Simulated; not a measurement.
# SbBr4O4Rb2, revPBE: a self-consistent calculation at fixed positions

Program: an electronic-structure code (development build), plane waves with its own PAW datasets. The cell is a known structure type with other elements put in, then strained and with its atoms displaced. It was generated, and needn't be a real material.

## Input

Lengths are in Å, energies in eV and positions fractional. Keys for the starting density, mixing and convergence are left out.

```yaml
crystal:
  lattice:
    - [6.75238, 0.0143, 0.008231]
    - [-3.118755, 6.051979, -0.010555]
    - [-1.202943, -1.19921, 7.381258]
  atoms:
    - { symbol: Sb, position: [0.010455, 0.999941, 0.509581] }
    - { symbol: Br, position: [0.161246, 0.385801, 0.344329] }
    - { symbol: Br, position: [0.817524, 0.595171, 0.636157] }
    - { symbol: Br, position: [0.226707, 0.238513, 0.836293] }
    - { symbol: Br, position: [0.788136, 0.779139, 0.172711] }
    - { symbol: O, position: [0.756366, 0.002208, 0.521246] }
    - { symbol: O, position: [0.251819, 0.961584, 0.494222] }
    - { symbol: O, position: [0.250656, 0.764194, 0.071409] }
    - { symbol: O, position: [0.747084, 0.224095, 0.932144] }
    - { symbol: Rb, position: [0.597267, 0.21479, 0.252709] }
    - { symbol: Rb, position: [0.426641, 0.77894, 0.757626] }
kpoints:
  mp_grid: { grid: [3, 3, 3], shift: [0.0, 0.5, 0.0] }
magnetization:
  spin_polarized: false
scf:
  occupations: { method: fermi_dirac }
  lower_state_search: "off"
hamiltonian:
  pseudopotentials: { kind: paw }
  xc: revpbe
basis:
  ecutwfc: 420
```

## Result

- Free energy: -26451.9780 eV per cell, -2404.7253 eV per atom (its zero depends on the PAW datasets)
- Energy extrapolated to zero smearing: -26451.5794 eV per cell
- Valence electrons: 85
- k-points at the start of the run: 14
- Spin: not polarised

Electrons near each atom are the smooth valence density's integral over a sphere (radii in Å: Sb 1.40, Br 1.40, O 0.95, Rb 1.40). The spheres may overlap, only waves up to 11 Å⁻¹ are summed, and the values aren't ionic charges.

| Atom | Electrons |
|---|---|
| Sb 1 | 14.03 |
| Br 2 | 5.96 |
| Br 3 | 5.98 |
| Br 4 | 5.97 |
| Br 5 | 5.95 |
| O 6 | 5.70 |
| O 7 | 5.65 |
| O 8 | 5.17 |
| O 9 | 5.18 |
| Rb 10 | 7.48 |
| Rb 11 | 7.48 |

Long-wave Fourier components of the smooth valence density, as its integral over the cell times exp(-iG·r), in electrons:

| h k l | d, Å | Re | Im |
|---|---|---|---|
| 0 0 1 | 7.381 | -15.5 | 0.62 |
| 0 1 0 | 5.979 | 20.5 | 0.78 |
| 1 0 0 | 5.870 | 7.80 | 0.34 |
| 1 -1 0 | 5.777 | 3.38 | 0.68 |
| 1 0 -1 | 5.163 | -17.0 | 0.64 |
| 0 1 -1 | 5.062 | -11.4 | -1.77 |
| 1 -1 -1 | 4.675 | -12.5 | 0.14 |
| 1 -1 1 | 4.433 | -19.3 | 3.25 |
| 0 1 1 | 4.318 | -18.9 | -0.45 |
| 1 0 1 | 4.180 | -10.7 | -0.92 |
| 0 0 2 | 3.691 | 9.61 | -1.60 |
| 1 0 -2 | 3.477 | 10.0 | 0.88 |
| 1 1 0 | 3.450 | 10.4 | -0.43 |
| 1 1 -1 | 3.426 | -13.8 | 1.16 |

This state isn't known to be the ground state.
